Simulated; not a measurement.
# I6C2H2, PBE: a self-consistent calculation at fixed positions

Program: an electronic-structure code (development build), plane waves with its own PAW datasets. The cell is strained, with displaced atoms. It was generated, and needn't be a real material.

## Input

Lengths are in Å, energies in eV and positions fractional. Keys for the starting density, mixing and convergence are left out.

```yaml
crystal:
  lattice:
    - [3.518701, 5.963134, 0.018984]
    - [-3.538572, 5.974606, -0.038635]
    - [0.063524, -0.012508, 7.647846]
  atoms:
    - { symbol: I, position: [0.357575, 0.689711, 0.000609] }
    - { symbol: I, position: [0.302994, 0.048355, 0.501652] }
    - { symbol: I, position: [0.958912, 0.360712, 0.996306] }
    - { symbol: I, position: [0.637227, 0.318021, 0.49892] }
    - { symbol: I, position: [0.695238, 0.94296, 0.987268] }
    - { symbol: I, position: [0.039325, 0.644465, 0.496867] }
    - { symbol: C, position: [0.663198, 0.667028, 0.099724] }
    - { symbol: C, position: [0.321036, 0.340837, 0.591851] }
    - { symbol: H, position: [0.665924, 0.666533, 0.245735] }
    - { symbol: H, position: [0.334171, 0.329896, 0.737891] }
kpoints:
  mp_grid: { grid: [3, 3, 3], shift: [0.5, 0.5, 0.0] }
magnetization:
  spin_polarized: false
scf:
  occupations: { method: fermi_dirac }
  lower_state_search: "off"
hamiltonian:
  pseudopotentials: { kind: paw }
  xc: pbe
basis:
  ecutwfc: 420
```

## Result

- Free energy: -45607.6896 eV per cell, -4560.7690 eV per atom (its zero depends on the PAW datasets)
- Energy extrapolated to zero smearing: -45607.6895 eV per cell
- Valence electrons: 112
- k-points at the start of the run: 14
- Spin: not polarised

Electrons near each atom are the smooth valence density's integral over a sphere (radii in Å: I 1.40, C 1.06, H 0.66). The spheres may overlap, only waves up to 11 Å⁻¹ are summed, and the values aren't ionic charges.

| Atom | Electrons |
|---|---|
| I 1 | 15.08 |
| I 2 | 15.08 |
| I 3 | 15.05 |
| I 4 | 15.06 |
| I 5 | 15.07 |
| I 6 | 15.06 |
| C 7 | 3.77 |
| C 8 | 3.78 |
| H 9 | 0.82 |
| H 10 | 0.82 |

Long-wave Fourier components of the smooth valence density, as its integral over the cell times exp(-iG·r), in electrons:

| h k l | d, Å | Re | Im |
|---|---|---|---|
| 0 0 1 | 7.647 | -0.17 | 1.13 |
| 0 1 0 | 6.083 | -6.59 | 1.39 |
| 1 0 0 | 6.066 | -4.17 | -0.36 |
| 1 1 0 | 5.969 | -6.49 | -0.80 |
| 0 1 -1 | 4.798 | -4.18 | 15.9 |
| 1 0 1 | 4.782 | 3.36 | 15.9 |
| 0 1 1 | 4.724 | 4.45 | 18.1 |
| 1 0 -1 | 4.724 | -3.28 | 15.9 |
| 1 1 -1 | 4.713 | 3.60 | -14.5 |
| 1 1 1 | 4.698 | -5.23 | -16.5 |
| 0 0 2 | 3.824 | 72.2 | -2.86 |
| 1 -1 0 | 3.528 | -22.5 | -0.46 |
| 1 2 0 | 3.471 | -25.2 | -0.82 |
| 2 1 0 | 3.461 | -28.3 | -0.21 |

This state isn't known to be the ground state.
